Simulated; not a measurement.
# Rb2O10Cd2C2, r2SCAN: a self-consistent calculation at fixed positions

Program: an electronic-structure code (development build), plane waves with its own PAW datasets. The cell is a known structure type with other elements put in, at an estimated volume. It was generated, and needn't be a real material.

## Input

Lengths are in Å, energies in eV and positions fractional. Keys for the starting density, mixing and convergence are left out.

```yaml
crystal:
  lattice:
    - [2.548831, 4.414704, 0.0]
    - [-2.548831, 4.414704, 0.0]
    - [0.0, 0.0, 10.414363]
  atoms:
    - { symbol: Rb, position: [0.0, 0.0, 0.0] }
    - { symbol: Rb, position: [0.0, 0.0, 0.5] }
    - { symbol: O, position: [0.3333, 0.3334, 0.435] }
    - { symbol: O, position: [0.6666, 0.6667, 0.935] }
    - { symbol: O, position: [0.3333, 0.3334, 0.065] }
    - { symbol: O, position: [0.6667, 0.6667, 0.565] }
    - { symbol: Cd, position: [0.3333, 0.3334, 0.25] }
    - { symbol: Cd, position: [0.6666, 0.6667, 0.75] }
    - { symbol: O, position: [0.811, 0.811, 0.25] }
    - { symbol: O, position: [0.189, 0.622, 0.75] }
    - { symbol: O, position: [0.378, 0.811, 0.25] }
    - { symbol: O, position: [0.189, 0.189, 0.75] }
    - { symbol: O, position: [0.811, 0.378, 0.25] }
    - { symbol: O, position: [0.622, 0.189, 0.75] }
    - { symbol: C, position: [0.6667, 0.6666, 0.25] }
    - { symbol: C, position: [0.3334, 0.3333, 0.75] }
kpoints:
  mp_grid: { grid: [4, 4, 2], shift: [0.0, 0.0, 0.5] }
magnetization:
  spin_polarized: false
scf:
  occupations: { method: cold, width: 0.0453 }
  lower_state_search: "off"
hamiltonian:
  pseudopotentials: { kind: paw }
  xc: r2scan
basis:
  ecutwfc: 500
```

## Result

- Free energy: -29266.1478 eV per cell, -1829.1342 eV per atom (its zero depends on the PAW datasets)
- Energy extrapolated to zero smearing: -29266.1500 eV per cell
- Valence electrons: 126
- k-points at the start of the run: 16
- Spin: not polarised

Electrons near each atom are the smooth valence density's integral over a sphere (radii in Å: Rb 1.40, O 0.95, Cd 1.40, C 1.06). The spheres may overlap, only waves up to 11 Å⁻¹ are summed, and the values aren't ionic charges.

| Atom | Electrons |
|---|---|
| Rb 1 | 7.46 |
| Rb 2 | 7.46 |
| O 3 | 5.42 |
| O 4 | 5.42 |
| O 5 | 5.42 |
| O 6 | 5.42 |
| Cd 7 | 19.00 |
| Cd 8 | 19.00 |
| O 9 | 5.91 |
| O 10 | 5.91 |
| O 11 | 5.91 |
| O 12 | 5.91 |
| O 13 | 5.92 |
| O 14 | 5.91 |
| C 15 | 6.10 |
| C 16 | 6.10 |

Long-wave Fourier components of the smooth valence density, as its integral over the cell times exp(-iG·r), in electrons:

| h k l | d, Å | Re | Im |
|---|---|---|---|
| 0 0 2 | 5.207 | -44.5 | 0.00 |
| 0 1 0 | 4.415 | -17.0 | 0.01 |
| 1 0 0 | 4.415 | -17.0 | -0.01 |
| 1 1 0 | 4.415 | -17.0 | 0.00 |
| 0 1 1 | 4.065 | -17.7 | 0.01 |
| 0 1 -1 | 4.065 | 17.7 | -0.01 |
| 1 0 1 | 4.065 | -17.7 | -0.01 |
| 1 0 -1 | 4.065 | 17.7 | 0.01 |
| 1 1 1 | 4.065 | 17.7 | 0.00 |
| 1 1 -1 | 4.065 | -17.7 | 0.00 |
| 0 1 2 | 3.367 | 19.3 | 0.00 |
| 0 1 -2 | 3.367 | 19.3 | 0.00 |
| 1 0 2 | 3.367 | 19.3 | 0.00 |
| 1 0 -2 | 3.367 | 19.3 | 0.00 |

This state isn't known to be the ground state.
